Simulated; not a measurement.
# Hg2Ce2Cs2Ru6, r2SCAN: a self-consistent calculation at fixed positions

Program: an electronic-structure code (development build), plane waves with its own PAW datasets. The cell is a known structure type with other elements put in, at an estimated volume. It was generated, and needn't be a real material.

## Input

Lengths are in Å, energies in eV and positions fractional. Keys for the starting density, mixing and convergence are left out.

```yaml
crystal:
  lattice:
    - [4.080564, 0.0, 0.0]
    - [2.040282, -7.357597, 0.0]
    - [0.0, 0.0, -10.562482]
  atoms:
    - { symbol: Hg, position: [0.45588, 0.08824, 0.75] }
    - { symbol: Hg, position: [0.54412, 0.91176, 0.25] }
    - { symbol: Ce, position: [0.0, 0.0, 0.0] }
    - { symbol: Ce, position: [0.0, 0.0, 0.5] }
    - { symbol: Cs, position: [0.74296, 0.51408, 0.75] }
    - { symbol: Cs, position: [0.25704, 0.48592, 0.25] }
    - { symbol: Ru, position: [0.37457, 0.25086, 0.94952] }
    - { symbol: Ru, position: [0.62543, 0.74914, 0.44952] }
    - { symbol: Ru, position: [0.62543, 0.74914, 0.05048] }
    - { symbol: Ru, position: [0.37457, 0.25086, 0.55048] }
    - { symbol: Ru, position: [0.06201, 0.87598, 0.75] }
    - { symbol: Ru, position: [0.93799, 0.12402, 0.25] }
kpoints:
  mp_grid: { grid: [5, 3, 2], shift: [0.0, 0.0, 0.0] }
magnetization:
  spin_polarized: false
scf:
  occupations: { method: fermi_dirac }
  lower_state_search: standard
hamiltonian:
  pseudopotentials: { kind: paw }
  xc: r2scan
basis:
  ecutwfc: 500
```

## Result

- Free energy: -87535.4586 eV per cell, -7294.6215 eV per atom (its zero depends on the PAW datasets)
- Energy extrapolated to zero smearing: -87535.0895 eV per cell
- Valence electrons: 178
- k-points at the start of the run: 16
- Spin: not polarised

Electrons near each atom are the smooth valence density's integral over a sphere (radii in Å: Hg 1.40, Ce 1.40, Cs 1.40, Ru 1.40). The spheres may overlap, only waves up to 11 Å⁻¹ are summed, and the values aren't ionic charges.

| Atom | Electrons |
|---|---|
| Hg 1 | 19.05 |
| Hg 2 | 19.05 |
| Ce 3 | 9.57 |
| Ce 4 | 9.57 |
| Cs 5 | 6.70 |
| Cs 6 | 6.70 |
| Ru 7 | 15.09 |
| Ru 8 | 15.09 |
| Ru 9 | 15.09 |
| Ru 10 | 15.09 |
| Ru 11 | 15.14 |
| Ru 12 | 15.14 |

Long-wave Fourier components of the smooth valence density, as its integral over the cell times exp(-iG·r), in electrons:

| h k l | d, Å | Re | Im |
|---|---|---|---|
| 0 1 0 | 7.358 | 57.4 | 0.00 |
| 0 1 1 | 6.037 | 15.2 | 0.00 |
| 0 1 -1 | 6.037 | -15.2 | 0.00 |
| 0 0 2 | 5.281 | -12.3 | 0.00 |
| 0 1 2 | 4.290 | -19.8 | 0.00 |
| 0 1 -2 | 4.290 | -19.8 | 0.00 |
| 1 0 0 | 3.932 | -27.4 | 0.00 |
| 1 1 0 | 3.932 | -27.4 | 0.00 |
| 1 0 1 | 3.685 | 18.3 | 0.00 |
| 1 0 -1 | 3.685 | -18.3 | 0.00 |
| 1 1 1 | 3.685 | -18.3 | 0.00 |
| 1 1 -1 | 3.685 | 18.3 | 0.00 |
| 0 2 0 | 3.679 | -11.8 | 0.00 |
| 0 2 1 | 3.474 | 4.18 | 0.00 |

This state isn't known to be the ground state.
